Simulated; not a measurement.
# S8CuFeCr4, PBE: a self-consistent calculation at fixed positions

Program: an electronic-structure code (development build), plane waves with its own PAW datasets. The cell is strained, with displaced atoms. It was generated, and needn't be a real material.

## Input

Lengths are in Å, energies in eV and positions fractional. Keys for the starting density, mixing and convergence are left out.

```yaml
crystal:
  lattice:
    - [0.046262, 4.870158, 4.679099]
    - [4.717664, 0.118291, 4.60707]
    - [4.970823, 5.051288, -0.134868]
  atoms:
    - { symbol: S, position: [0.622285, 0.600868, 0.629444] }
    - { symbol: S, position: [0.166857, 0.612526, 0.620569] }
    - { symbol: S, position: [0.628388, 0.59972, 0.155138] }
    - { symbol: S, position: [0.603782, 0.153605, 0.632797] }
    - { symbol: S, position: [0.142068, 0.113738, 0.14641] }
    - { symbol: S, position: [0.603918, 0.139631, 0.127724] }
    - { symbol: S, position: [0.126965, 0.140712, 0.591604] }
    - { symbol: S, position: [0.135399, 0.607268, 0.122893] }
    - { symbol: Cu, position: [0.75381, 0.736737, 0.748146] }
    - { symbol: Fe, position: [0.989541, 0.996099, 0.012095] }
    - { symbol: Cr, position: [0.376528, 0.375569, 0.380431] }
    - { symbol: Cr, position: [0.858413, 0.369108, 0.385238] }
    - { symbol: Cr, position: [0.375492, 0.393884, 0.872009] }
    - { symbol: Cr, position: [0.361801, 0.869716, 0.386445] }
kpoints:
  mp_grid: { grid: [4, 4, 3], shift: [0.5, 0.0, 0.5] }
magnetization:
  spin_polarized: false
scf:
  occupations: { method: fermi_dirac }
  lower_state_search: "off"
hamiltonian:
  pseudopotentials: { kind: paw }
  xc: pbe
basis:
  ecutwfc: 420
```

## Result

- Free energy: -31837.9190 eV per cell, -2274.1371 eV per atom (its zero depends on the PAW datasets)
- Energy extrapolated to zero smearing: -31837.6172 eV per cell
- Valence electrons: 139
- k-points at the start of the run: 24
- Spin: not polarised

Electrons near each atom are the smooth valence density's integral over a sphere (radii in Å: S 1.32, Cu 1.40, Fe 1.40, Cr 1.40). The spheres may overlap, only waves up to 11 Å⁻¹ are summed, and the values aren't ionic charges.

| Atom | Electrons |
|---|---|
| S 1 | 5.66 |
| S 2 | 5.67 |
| S 3 | 5.54 |
| S 4 | 5.57 |
| S 5 | 5.52 |
| S 6 | 5.57 |
| S 7 | 5.52 |
| S 8 | 5.61 |
| Cu 9 | 18.89 |
| Fe 10 | 16.06 |
| Cr 11 | 13.77 |
| Cr 12 | 13.85 |
| Cr 13 | 13.98 |
| Cr 14 | 13.87 |

Long-wave Fourier components of the smooth valence density, as its integral over the cell times exp(-iG·r), in electrons:

| h k l | d, Å | Re | Im |
|---|---|---|---|
| 0 0 1 | 5.770 | -6.52 | -0.99 |
| 1 1 1 | 5.555 | -4.83 | 2.19 |
| 1 0 0 | 5.495 | -5.30 | -0.90 |
| 0 1 0 | 5.382 | -7.89 | -1.08 |
| 1 0 1 | 4.894 | -2.41 | -0.14 |
| 0 1 1 | 4.811 | -3.53 | -2.35 |
| 1 1 0 | 4.707 | 2.77 | 0.43 |
| 1 1 2 | 3.541 | 28.2 | 1.86 |
| 1 0 -1 | 3.439 | 27.6 | 2.74 |
| 0 1 -1 | 3.412 | 27.7 | 5.17 |
| 2 1 1 | 3.374 | 27.8 | 1.99 |
| 1 -1 0 | 3.331 | 27.4 | -2.53 |
| 1 2 1 | 3.295 | 26.9 | 1.11 |
| 1 0 2 | 3.009 | 24.5 | -29.3 |

This state isn't known to be the ground state.
